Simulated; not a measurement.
# PbCs2Cl6, a composed functional: a self-consistent calculation at fixed positions

Program: an electronic-structure code (development build), plane waves with its own PAW datasets. The cell is strained, with displaced atoms. It was generated, and needn't be a real material.

## Input

Lengths are in Å, energies in eV and positions fractional. Keys for the starting density, mixing and convergence are left out.

```yaml
crystal:
  lattice:
    - [-0.045328, 5.258135, 5.122066]
    - [5.231801, -0.044343, 5.12108]
    - [5.222892, 5.248241, -0.035434]
  atoms:
    - { symbol: Pb, position: [0.008979, 0.033187, 0.995765] }
    - { symbol: Cs, position: [0.246636, 0.233366, 0.265289] }
    - { symbol: Cs, position: [0.791471, 0.743619, 0.698815] }
    - { symbol: Cl, position: [0.758647, 0.276073, 0.218544] }
    - { symbol: Cl, position: [0.266714, 0.748347, 0.222957] }
    - { symbol: Cl, position: [0.239745, 0.770284, 0.750314] }
    - { symbol: Cl, position: [0.726353, 0.26168, 0.752027] }
    - { symbol: Cl, position: [0.230468, 0.236103, 0.774981] }
    - { symbol: Cl, position: [0.731655, 0.768258, 0.255161] }
kpoints:
  mp_grid: { grid: [3, 3, 3], shift: [0.5, 0.5, 0.5] }
magnetization:
  spin_polarized: false
scf:
  occupations: { method: fermi_dirac }
  lower_state_search: "off"
hamiltonian:
  pseudopotentials: { kind: paw }
  xc:
    exchange: { pbe: { weight: 1.0, kappa: 0.769, mu: 0.1151 } }
    correlation: pbe
basis:
  ecutwfc: 420
```

## Result

- Free energy: -29201.3112 eV per cell, -3244.5901 eV per atom (its zero depends on the PAW datasets)
- Energy extrapolated to zero smearing: -29201.3100 eV per cell
- Valence electrons: 74
- k-points at the start of the run: 14
- Spin: not polarised

Electrons near each atom are the smooth valence density's integral over a sphere (radii in Å: Pb 1.40, Cs 1.40, Cl 1.28). The spheres may overlap, only waves up to 11 Å⁻¹ are summed, and the values aren't ionic charges.

| Atom | Electrons |
|---|---|
| Pb 1 | 12.11 |
| Cs 2 | 6.68 |
| Cs 3 | 6.68 |
| Cl 4 | 6.18 |
| Cl 5 | 6.15 |
| Cl 6 | 6.14 |
| Cl 7 | 6.12 |
| Cl 8 | 6.34 |
| Cl 9 | 6.10 |

Long-wave Fourier components of the smooth valence density, as the integral over the cell of the density times exp(-iG·r), in electrons:

| h k l | d, Å | Re | Im |
|---|---|---|---|
| 1 0 0 | 6.049 | 12.6 | -0.77 |
| 0 1 0 | 6.048 | 12.2 | -2.17 |
| 0 0 1 | 6.035 | 11.8 | 0.13 |
| 1 1 1 | 5.980 | 12.4 | -2.42 |
| 1 0 1 | 5.275 | 9.99 | 0.05 |
| 0 1 1 | 5.250 | 10.2 | -4.32 |
| 1 1 0 | 5.139 | 9.89 | -5.10 |
| 1 -1 0 | 3.740 | 8.12 | -0.93 |
| 1 1 2 | 3.702 | 7.89 | -2.98 |
| 0 1 -1 | 3.693 | 7.69 | -4.26 |
| 1 0 -1 | 3.685 | 7.72 | -4.13 |
| 2 1 1 | 3.669 | 7.92 | -5.32 |
| 1 2 1 | 3.659 | 7.54 | -0.64 |
| 1 -1 1 | 3.185 | 8.41 | 1.49 |

This state isn't known to be the ground state.
